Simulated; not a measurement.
# Fe2Cl2O2, HSE06: a self-consistent calculation at fixed positions

Program: an electronic-structure code (development build), plane waves with its own PAW datasets. The cell matches entry 2106381 of the Crystallography Open Database, at 1.013 times its volume per atom.

## Input

Lengths are in Å, energies in eV and positions fractional. Keys for the starting density, mixing and convergence are left out.

```yaml
crystal:
  lattice:
    - [3.796703, 0.0, 0.0]
    - [0.0, 7.951984, 0.0]
    - [0.0, 0.0, 3.316591]
  atoms:
    - { symbol: Fe, position: [0.25, 0.11568, 0.75], spin: 4.0 }
    - { symbol: Fe, position: [0.75, 0.88432, 0.25], spin: -4.0 }
    - { symbol: Cl, position: [0.25, 0.33003, 0.25] }
    - { symbol: Cl, position: [0.75, 0.66997, 0.75] }
    - { symbol: O, position: [0.25, 0.95168, 0.25] }
    - { symbol: O, position: [0.75, 0.04832, 0.75] }
kpoints:
  mp_grid: { grid: [5, 3, 5], shift: [0, 0, 0] }
magnetization:
  spin_polarized: true
scf:
  occupations: { method: fermi_dirac }
hamiltonian:
  pseudopotentials: { kind: paw }
  xc: hse06
basis:
  ecutwfc: 420
```

## Result

- Free energy: -12256.2341 eV per cell, -2042.7057 eV per atom (its zero depends on the PAW datasets)
- Energy extrapolated to zero smearing: -12256.2341 eV per cell
- Valence electrons: 58
- k-points at the start of the run: 18
- Spin: collinear
- Total spin moment of the cell: about 0.0 μB

Electrons near each atom are the smooth valence density's integral over a sphere (radii in Å: Fe 1.40, Cl 1.28, O 0.95). The spheres may overlap, only waves up to 11 Å⁻¹ are summed, and the values aren't ionic charges. The spin moments are the program's own, from other spheres that don't overlap.

| Atom | Electrons | Spin moment, μB |
|---|---|---|
| Fe 1 | 15.49 | 3.98 |
| Fe 2 | 15.49 | -3.98 |
| Cl 3 | 6.27 | 0.18 |
| Cl 4 | 6.27 | -0.18 |
| O 5 | 5.77 | -0.02 |
| O 6 | 5.77 | 0.02 |

Long-wave Fourier components of the smooth valence density, as its integral over the cell times exp(-iG·r), in electrons:

| h k l | d, Å | Re | Im |
|---|---|---|---|
| 0 1 0 | 7.952 | 27.2 | 0.00 |
| 0 2 0 | 3.976 | 6.28 | 0.00 |
| 1 1 0 | 3.426 | -20.1 | 0.00 |
| 1 -1 0 | 3.426 | 20.1 | 0.00 |
| 0 1 1 | 3.061 | 11.2 | 0.00 |
| 0 1 -1 | 3.061 | -11.2 | 0.00 |
| 1 2 0 | 2.746 | -11.1 | 0.00 |
| 1 -2 0 | 2.746 | 11.1 | 0.00 |
| 0 3 0 | 2.651 | -1.03 | 0.00 |
| 0 2 1 | 2.547 | 29.0 | 0.00 |
| 0 2 -1 | 2.547 | -29.0 | 0.00 |
| 1 0 1 | 2.498 | 6.90 | 0.00 |
| 1 0 -1 | 2.498 | -6.90 | 0.00 |
| 1 1 1 | 2.383 | 9.36 | 0.00 |

This state isn't known to be the ground state. A hybrid can settle in a wrong state on a partly filled d or f shell, so these values are doubtful.
